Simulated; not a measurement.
# BPd3Nd, PBE: a self-consistent calculation at fixed positions

Program: an electronic-structure code (development build), plane waves with its own PAW datasets. The cell is strained, with displaced atoms. It was generated, and needn't be a real material.

## Input

Lengths are in Å, energies in eV and positions fractional. Keys for the starting density, mixing and convergence are left out.

```yaml
crystal:
  lattice:
    - [4.324749, 0.001251, 0.025855]
    - [0.001251, 4.269351, 0.009804]
    - [0.025855, 0.009804, 4.286313]
  atoms:
    - { symbol: B, position: [0.474468, 0.580554, 0.469048] }
    - { symbol: Pd, position: [0.014987, 0.499254, 0.561854] }
    - { symbol: Pd, position: [0.510051, 0.970553, 0.483824] }
    - { symbol: Pd, position: [0.530818, 0.492047, 0.941673] }
    - { symbol: Nd, position: [0.967761, 0.021426, 0.97214] }
kpoints:
  mp_grid: { grid: [4, 4, 4], shift: [0.0, 0.0, 0.0] }
magnetization:
  spin_polarized: true
scf:
  occupations: { method: fermi_dirac }
hamiltonian:
  pseudopotentials: { kind: paw }
  xc: pbe
basis:
  ecutwfc: 420
```

## Result

- Free energy: -28405.9401 eV per cell, -5681.1880 eV per atom (its zero depends on the PAW datasets)
- Energy extrapolated to zero smearing: -28405.8422 eV per cell
- Valence electrons: 71
- k-points at the start of the run: 36
- Spin: collinear
- Total spin moment of the cell: about 3.3 μB

Electrons near each atom are the smooth valence density's integral over a sphere (radii in Å: B 1.15, Pd 1.40, Nd 1.40). The spheres may overlap, only waves up to 11 Å⁻¹ are summed, and the values aren't ionic charges. The spin moments are the program's own, from other spheres that don't overlap.

| Atom | Electrons | Spin moment, μB |
|---|---|---|
| B 1 | 3.87 | 0.00 |
| Pd 2 | 17.58 | -0.01 |
| Pd 3 | 17.80 | 0.00 |
| Pd 4 | 17.58 | -0.01 |
| Nd 5 | 11.70 | 3.13 |

Long-wave Fourier components of the smooth valence density, as its integral over the cell times exp(-iG·r), in electrons:

| h k l | d, Å | Re | Im |
|---|---|---|---|
| 1 0 0 | 4.324 | -7.03 | 3.89 |
| 0 0 1 | 4.286 | -7.00 | 10.4 |
| 0 1 0 | 4.269 | -7.18 | 1.63 |
| 1 0 1 | 3.063 | -2.78 | 6.97 |
| 1 1 0 | 3.039 | -3.82 | -2.13 |
| 1 -1 0 | 3.037 | -4.33 | 4.39 |
| 0 1 1 | 3.032 | -3.14 | -12.7 |
| 1 0 -1 | 3.026 | -1.59 | 1.06 |
| 0 1 -1 | 3.018 | -4.66 | 4.19 |
| 1 1 1 | 2.493 | 31.7 | 1.26 |
| 1 -1 1 | 2.484 | 31.7 | -3.17 |
| 1 -1 -1 | 2.472 | 30.4 | -5.86 |
| 1 1 -1 | 2.466 | 31.5 | -1.68 |
| 2 0 0 | 2.162 | 28.0 | -3.98 |

This state isn't known to be the ground state. An open f shell has many self-consistent states, and a run often ends in a higher one.
